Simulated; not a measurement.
# Na2Al4, a composed functional: a self-consistent calculation at fixed positions

Program: an electronic-structure code (development build), plane waves with its own PAW datasets. The cell is a known structure type with other elements put in, at an estimated volume. It was generated, and needn't be a real material.

## Input

Lengths are in Å, energies in eV and positions fractional. Keys for the starting density, mixing and convergence are left out.

```yaml
crystal:
  lattice:
    - [0.0, 3.941405, 3.941405]
    - [3.941405, 0.0, 3.941405]
    - [3.941405, 3.941405, 0.0]
  atoms:
    - { symbol: Na, position: [0.125, 0.125, 0.125] }
    - { symbol: Na, position: [0.875, 0.875, 0.875] }
    - { symbol: Al, position: [0.5, 0.5, 0.5] }
    - { symbol: Al, position: [0.0, 0.5, 0.5] }
    - { symbol: Al, position: [0.5, 0.5, 0.0] }
    - { symbol: Al, position: [0.5, 0.0, 0.5] }
kpoints:
  mp_grid: { grid: [4, 4, 4], shift: [0.0, 0.0, 0.0] }
magnetization:
  spin_polarized: false
scf:
  occupations: { method: fermi_dirac }
  lower_state_search: "off"
hamiltonian:
  pseudopotentials: { kind: paw }
  xc: { exchange: { slater: 0.9, rpbe: 0.1 }, correlation: pbe }
basis:
  ecutwfc: 420
```

## Result

- Free energy: -4931.6022 eV per cell, -821.9337 eV per atom (its zero depends on the PAW datasets)
- Energy extrapolated to zero smearing: -4931.5186 eV per cell
- Valence electrons: 30
- k-points at the start of the run: 8
- Spin: not polarised

Electrons near each atom are the smooth valence density's integral over a sphere (radii in Å: Na 1.40, Al 1.40). The spheres may overlap, only waves up to 11 Å⁻¹ are summed, and the values aren't ionic charges.

| Atom | Electrons |
|---|---|
| Na 1 | 8.36 |
| Na 2 | 8.36 |
| Al 3 | 2.00 |
| Al 4 | 2.00 |
| Al 5 | 2.00 |
| Al 6 | 2.00 |

Long-wave Fourier components of the smooth valence density, as its integral over the cell times exp(-iG·r), in electrons:

| h k l | d, Å | Re | Im |
|---|---|---|---|
| 0 1 0 | 4.551 | 7.88 | 0.00 |
| 1 0 0 | 4.551 | 7.88 | 0.00 |
| 1 1 1 | 4.551 | -7.88 | 0.00 |
| 0 0 1 | 4.551 | 7.88 | 0.00 |
| 1 2 1 | 2.787 | -12.9 | 0.00 |
| 2 1 1 | 2.787 | -12.9 | 0.00 |
| 0 1 -1 | 2.787 | 12.9 | 0.00 |
| 1 0 -1 | 2.787 | 12.9 | 0.00 |
| 1 1 2 | 2.787 | -12.9 | 0.00 |
| 1 -1 0 | 2.787 | 12.9 | 0.00 |
| 0 2 1 | 2.377 | -8.40 | 0.00 |
| 1 2 2 | 2.377 | -8.40 | 0.00 |
| 2 0 1 | 2.377 | -8.40 | 0.00 |
| 2 1 2 | 2.377 | -8.40 | 0.00 |

This state isn't known to be the ground state.
